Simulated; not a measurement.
# O4Rh2, PBE: a self-consistent calculation at fixed positions

Program: an electronic-structure code (development build), plane waves with its own PAW datasets. The cell is a known structure type with other elements put in, at an estimated volume. It was generated, and needn't be a real material.

## Input

Lengths are in Å, energies in eV and positions fractional. Keys for the starting density, mixing and convergence are left out.

```yaml
crystal:
  lattice:
    - [1.43403991, 2.48382631, 0.0]
    - [-1.43403991, 2.48382631, 0.0]
    - [0.0, 0.0, 8.62274722]
  atoms:
    - { symbol: O, position: [0.3333, 0.3334, 0.1] }
    - { symbol: O, position: [0.3333, 0.3334, 0.6] }
    - { symbol: O, position: [0.6667, 0.6666, 0.4] }
    - { symbol: O, position: [0.6667, 0.6666, 0.9] }
    - { symbol: Rh, position: [0.0, 0.0, 0.0] }
    - { symbol: Rh, position: [0.0, 0.0, 0.5] }
kpoints:
  mp_grid: { grid: [7, 7, 2], shift: [0.0, 0.0, 0.5] }
magnetization:
  spin_polarized: true
  magnetic_field: 20.89
scf:
  occupations: { method: fermi_dirac }
hamiltonian:
  pseudopotentials: { kind: paw }
  xc: pbe
basis:
  ecutwfc: 420
```

## Result

- Free energy: -15066.9925 eV per cell, -2511.1654 eV per atom (its zero depends on the PAW datasets)
- Energy extrapolated to zero smearing: -15066.9131 eV per cell
- Valence electrons: 58
- k-points at the start of the run: 28
- Spin: collinear, with every site's spin moment under 0.01 μB

Electrons near each atom are the smooth valence density's integral over a sphere (radii in Å: O 0.95, Rh 1.40). The spheres may overlap, only waves up to 11 Å⁻¹ are summed, and the values aren't ionic charges.

| Atom | Electrons |
|---|---|
| O 1 | 5.90 |
| O 2 | 5.90 |
| O 3 | 5.90 |
| O 4 | 5.90 |
| Rh 5 | 18.14 |
| Rh 6 | 18.14 |

Long-wave Fourier components of the smooth valence density, as the integral over the cell of the density times exp(-iG·r), in electrons:

| h k l | d, Å | Re | Im |
|---|---|---|---|
| 0 0 2 | 4.311 | 32.6 | 0.00 |
| 0 1 0 | 2.484 | 10.0 | 0.00 |
| 1 0 0 | 2.484 | 10.0 | 0.00 |
| 1 1 0 | 2.484 | 10.0 | 0.00 |
| 0 0 4 | 2.156 | 4.30 | 0.00 |
| 0 1 2 | 2.152 | 1.94 | 0.00 |
| 0 1 -2 | 2.152 | 23.8 | 0.00 |
| 1 0 2 | 2.152 | 1.94 | 0.00 |
| 1 0 -2 | 2.152 | 23.8 | 0.00 |
| 1 1 2 | 2.152 | 23.8 | 0.00 |
| 1 1 -2 | 2.152 | 1.94 | 0.00 |
| 0 1 4 | 1.628 | 8.30 | 0.00 |
| 0 1 -4 | 1.628 | 17.0 | 0.00 |
| 1 0 4 | 1.628 | 8.30 | 0.00 |

This state isn't known to be the ground state.
